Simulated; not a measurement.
# IrBaO3, PBE: a self-consistent calculation at fixed positions

Program: an electronic-structure code (development build), plane waves with its own PAW datasets. The cell matches entry 2002425 of the Crystallography Open Database, at 1.028 times its volume per atom.

## Input

Lengths are in Å, energies in eV and positions fractional. Keys for the starting density, mixing and convergence are left out.

```yaml
crystal:
  lattice:
    - [4.139009, 0.0, 0.0]
    - [0.0, 4.139009, 0.0]
    - [0.0, 0.0, 4.139009]
  atoms:
    - { symbol: Ir, position: [0.0, 0.0, 0.0] }
    - { symbol: Ba, position: [0.5, 0.5, 0.5] }
    - { symbol: O, position: [0.5, 0.0, 0.0] }
    - { symbol: O, position: [0.0, 0.5, 0.0] }
    - { symbol: O, position: [0.0, 0.0, 0.5] }
kpoints:
  mp_grid: { grid: [4, 4, 4], shift: [0.5, 0.5, 0.5] }
magnetization:
  spin_polarized: false
scf:
  occupations: { method: fermi_dirac }
  lower_state_search: "off"
hamiltonian:
  pseudopotentials: { kind: paw }
  xc: pbe
basis:
  ecutwfc: 420
```

## Result

- Free energy: -19587.0975 eV per cell, -3917.4195 eV per atom (its zero depends on the PAW datasets)
- Energy extrapolated to zero smearing: -19587.0425 eV per cell
- Valence electrons: 45
- k-points at the start of the run: 4
- Spin: not polarised

Electrons near each atom are the smooth valence density's integral over a sphere (radii in Å: Ir 1.40, Ba 1.40, O 0.95). The spheres may overlap, only waves up to 11 Å⁻¹ are summed, and the values aren't ionic charges.

| Atom | Electrons |
|---|---|
| Ir 1 | 16.02 |
| Ba 2 | 7.37 |
| O 3 | 5.64 |
| O 4 | 5.64 |
| O 5 | 5.64 |

Long-wave Fourier components of the smooth valence density, as the integral over the cell of the density times exp(-iG·r), in electrons:

| h k l | d, Å | Re | Im |
|---|---|---|---|
| 0 0 1 | 4.139 | 12.1 | 0.00 |
| 0 1 0 | 4.139 | 12.1 | 0.00 |
| 1 0 0 | 4.139 | 12.1 | 0.00 |
| 0 1 1 | 2.927 | 8.36 | 0.00 |
| 0 1 -1 | 2.927 | 8.36 | 0.00 |
| 1 0 1 | 2.927 | 8.36 | 0.00 |
| 1 0 -1 | 2.927 | 8.36 | 0.00 |
| 1 1 0 | 2.927 | 8.36 | 0.00 |
| 1 -1 0 | 2.927 | 8.36 | 0.00 |
| 1 1 1 | 2.390 | -5.56 | 0.00 |
| 1 1 -1 | 2.390 | -5.56 | 0.00 |
| 1 -1 1 | 2.390 | -5.56 | 0.00 |
| 1 -1 -1 | 2.390 | -5.56 | 0.00 |
| 0 0 2 | 2.070 | 16.5 | 0.00 |

This state isn't known to be the ground state.
